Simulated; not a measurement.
# B2Ir2Ba, PBE: a self-consistent calculation at fixed positions

Program: an electronic-structure code (development build), plane waves with its own PAW datasets. The cell is a known structure type with other elements put in, then strained and with its atoms displaced. It was generated, and needn't be a real material.

## Input

Lengths are in Å, energies in eV and positions fractional. Keys for the starting density, mixing and convergence are left out.

```yaml
crystal:
  lattice:
    - [-0.0039, 3.697124, 0.003747]
    - [3.676513, -0.0039, -0.009695]
    - [1.851751, 1.840643, -5.76869]
  atoms:
    - { symbol: B, position: [0.343148, 0.347236, 0.298131] }
    - { symbol: B, position: [0.649589, 0.643017, 0.704573] }
    - { symbol: Ir, position: [0.753333, 0.255063, 0.497096] }
    - { symbol: Ir, position: [0.267074, 0.754304, 0.499738] }
    - { symbol: Ba, position: [0.012445, 0.00218, 0.99884] }
kpoints:
  mp_grid: { grid: [5, 5, 3], shift: [0.0, 0.0, 0.5] }
magnetization:
  spin_polarized: false
scf:
  occupations: { method: fermi_dirac }
  lower_state_search: "off"
hamiltonian:
  pseudopotentials: { kind: paw }
  xc: pbe
basis:
  ecutwfc: 420
```

## Result

- Free energy: -30133.0109 eV per cell, -6026.6022 eV per atom (its zero depends on the PAW datasets)
- Energy extrapolated to zero smearing: -30132.9657 eV per cell
- Valence electrons: 50
- k-points at the start of the run: 38
- Spin: not polarised

Electrons near each atom are the smooth valence density's integral over a sphere (radii in Å: B 1.15, Ir 1.40, Ba 1.40). The spheres may overlap, only waves up to 11 Å⁻¹ are summed, and the values aren't ionic charges.

| Atom | Electrons |
|---|---|
| B 1 | 3.03 |
| B 2 | 2.98 |
| Ir 3 | 16.48 |
| Ir 4 | 16.48 |
| Ba 5 | 7.49 |

Long-wave Fourier components of the smooth valence density, as its integral over the cell times exp(-iG·r), in electrons:

| h k l | d, Å | Re | Im |
|---|---|---|---|
| 0 0 1 | 5.766 | -23.3 | -0.22 |
| 1 0 0 | 3.523 | 1.50 | -0.33 |
| 1 0 1 | 3.518 | 3.48 | -0.41 |
| 0 1 1 | 3.508 | 2.27 | -0.07 |
| 0 1 0 | 3.497 | 2.32 | -0.12 |
| 0 0 2 | 2.883 | 19.9 | 0.47 |
| 1 0 -1 | 2.667 | 5.33 | -0.20 |
| 0 1 2 | 2.664 | 4.95 | 0.02 |
| 1 0 2 | 2.662 | 3.61 | -0.11 |
| 0 1 -1 | 2.650 | 4.81 | 0.02 |
| 1 -1 0 | 2.610 | -12.3 | 0.41 |
| 1 1 1 | 2.604 | -12.2 | 1.33 |
| 1 -1 -1 | 2.382 | 16.5 | -0.82 |
| 1 1 2 | 2.375 | 16.5 | -1.29 |

This state isn't known to be the ground state.
